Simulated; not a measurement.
# Al11Fe4, a composed functional: a self-consistent calculation at fixed positions

Program: an electronic-structure code (development build), plane waves with its own PAW datasets. The cell is a known structure type with other elements put in, at an estimated volume. It was generated, and needn't be a real material.

## Input

Lengths are in Å, energies in eV and positions fractional. Keys for the starting density, mixing and convergence are left out.

```yaml
crystal:
  lattice:
    - [5.060132, 0.0, 0.0]
    - [-2.294221, 8.514568, 0.0]
    - [-0.911588, -0.186684, 4.929373]
  atoms:
    - { symbol: Al, position: [0.7196, 0.3702, 0.1802] }
    - { symbol: Al, position: [0.2804, 0.6298, 0.8198] }
    - { symbol: Al, position: [0.0, 0.0, 0.0] }
    - { symbol: Al, position: [0.8932, 0.1242, 0.4833] }
    - { symbol: Al, position: [0.1068, 0.8758, 0.5167] }
    - { symbol: Fe, position: [0.85543, 0.39943, 0.69743] }
    - { symbol: Fe, position: [0.14457, 0.60057, 0.30257] }
    - { symbol: Al, position: [0.1705, 0.3214, 0.0547] }
    - { symbol: Al, position: [0.8295, 0.6786, 0.9453] }
    - { symbol: Al, position: [0.5327, 0.1255, 0.8439] }
    - { symbol: Al, position: [0.4673, 0.8745, 0.1561] }
    - { symbol: Fe, position: [0.38915, 0.13307, 0.33365] }
    - { symbol: Fe, position: [0.61085, 0.86693, 0.66635] }
    - { symbol: Al, position: [0.3316, 0.3717, 0.5738] }
    - { symbol: Al, position: [0.6684, 0.6283, 0.4262] }
kpoints:
  mp_grid: { grid: [4, 2, 4], shift: [0.0, 0.5, 0.0] }
magnetization:
  spin_polarized: false
scf:
  occupations: { method: fermi_dirac }
  lower_state_search: "off"
hamiltonian:
  pseudopotentials: { kind: paw }
  xc:
    exchange: { pbe: { weight: 1.0, kappa: 0.892, mu: 0.2508 } }
    correlation: { pbe: { weight: 1.0, beta: 0.0735 } }
basis:
  ecutwfc: 420
```

## Result

- Free energy: -23933.9588 eV per cell, -1595.5973 eV per atom (its zero depends on the PAW datasets)
- Energy extrapolated to zero smearing: -23933.8030 eV per cell
- Valence electrons: 97
- k-points at the start of the run: 16
- Spin: not polarised

Electrons near each atom are the smooth valence density's integral over a sphere (radii in Å: Al 1.40, Fe 1.40). The spheres may overlap, only waves up to 11 Å⁻¹ are summed, and the values aren't ionic charges.

| Atom | Electrons |
|---|---|
| Al 1 | 2.41 |
| Al 2 | 2.41 |
| Al 3 | 2.39 |
| Al 4 | 2.27 |
| Al 5 | 2.27 |
| Fe 6 | 15.88 |
| Fe 7 | 15.88 |
| Al 8 | 2.40 |
| Al 9 | 2.40 |
| Al 10 | 2.28 |
| Al 11 | 2.28 |
| Fe 12 | 16.05 |
| Fe 13 | 16.05 |
| Al 14 | 2.40 |
| Al 15 | 2.40 |

Long-wave Fourier components of the smooth valence density, as its integral over the cell times exp(-iG·r), in electrons:

| h k l | d, Å | Re | Im |
|---|---|---|---|
| 0 1 0 | 8.508 | -3.69 | 0.00 |
| 0 0 1 | 4.929 | -21.5 | 0.00 |
| 1 0 0 | 4.801 | -3.93 | 0.00 |
| 1 -1 0 | 4.749 | -25.5 | 0.00 |
| 0 1 -1 | 4.337 | 0.92 | 0.00 |
| 0 2 0 | 4.254 | 4.78 | 0.00 |
| 0 1 1 | 4.197 | -4.29 | 0.00 |
| 1 0 -1 | 3.810 | 36.6 | 0.00 |
| 1 1 0 | 3.779 | -25.4 | 0.00 |
| 1 -1 -1 | 3.736 | 22.7 | 0.00 |
| 1 -2 0 | 3.703 | 40.0 | 0.00 |
| 0 2 -1 | 3.283 | 39.3 | 0.00 |
| 1 1 -1 | 3.266 | -12.8 | 0.00 |
| 1 -1 1 | 3.173 | -7.64 | 0.00 |

This state isn't known to be the ground state.
